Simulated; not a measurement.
# Tl5Se, r2SCAN: a self-consistent calculation at fixed positions

Program: an electronic-structure code (development build), plane waves with its own PAW datasets. The system is an isolated atom, molecule or cluster in a periodic box.

## Input

Lengths are in Å, energies in eV and positions fractional. Keys for the starting density, mixing and convergence are left out.

```yaml
crystal:
  lattice:
    - [18.491006, 0.0, 0.0]
    - [0.0, 13.914652, 0.0]
    - [0.0, 0.0, 15.451707]
  atoms:
    - { symbol: Tl, position: [0.498914356, 0.50466129, 0.501682835] }
    - { symbol: Tl, position: [0.370437764, 0.595075116, 0.615322173] }
    - { symbol: Tl, position: [0.632990013, 0.416498426, 0.393424218] }
    - { symbol: Tl, position: [0.763046078, 0.314885084, 0.283561959] }
    - { symbol: Tl, position: [0.236953922, 0.685114916, 0.716438041] }
    - { symbol: Se, position: [0.328632067, 0.452242729, 0.433315994] }
kpoints:
  mp_grid: { grid: [1, 1, 1], shift: [0.0, 0.0, 0.0] }
magnetization:
  spin_polarized: false
scf:
  occupations: { method: fermi_dirac }
  lower_state_search: "off"
hamiltonian:
  pseudopotentials: { kind: paw }
  xc: r2scan
basis:
  ecutwfc: 500
```

## Result

- Free energy: -62764.4412 eV per cell, -10460.7402 eV per atom (its zero depends on the PAW datasets)
- Energy extrapolated to zero smearing: -62764.2855 eV per cell
- Valence electrons: 81
- k-points at the start of the run: 1
- Spin: not polarised

Electrons near each atom are the smooth valence density's integral over a sphere (radii in Å: Tl 1.40, Se 1.40). The spheres may overlap, only waves up to 11 Å⁻¹ are summed, and the values aren't ionic charges.

| Atom | Electrons |
|---|---|
| Tl 1 | 11.15 |
| Tl 2 | 11.16 |
| Tl 3 | 11.18 |
| Tl 4 | 11.15 |
| Tl 5 | 11.14 |
| Se 6 | 14.67 |

Long-wave Fourier components of the smooth valence density, as its integral over the cell times exp(-iG·r), in electrons:

| h k l | d, Å | Re | Im |
|---|---|---|---|
| 1 0 0 | 18.491 | -35.6 | -14.2 |
| 0 0 1 | 15.452 | -51.9 | -6.04 |
| 0 1 0 | 13.915 | -58.9 | -3.72 |
| 1 0 1 | 11.857 | 61.4 | 14.9 |
| 1 0 -1 | 11.857 | 2.01 | 10.0 |
| 1 1 0 | 11.118 | 60.4 | 14.2 |
| 1 -1 0 | 11.118 | 5.14 | 11.7 |
| 0 1 1 | 10.340 | 11.9 | 9.57 |
| 0 1 -1 | 10.340 | 75.6 | -2.32 |
| 2 0 0 | 9.245 | -22.0 | 13.3 |
| 1 1 1 | 9.025 | -45.2 | -13.3 |
| 1 1 -1 | 9.025 | -28.1 | -12.3 |
| 1 -1 1 | 9.025 | -38.8 | -14.7 |
| 1 -1 -1 | 9.025 | -2.80 | -5.55 |

This state isn't known to be the ground state.
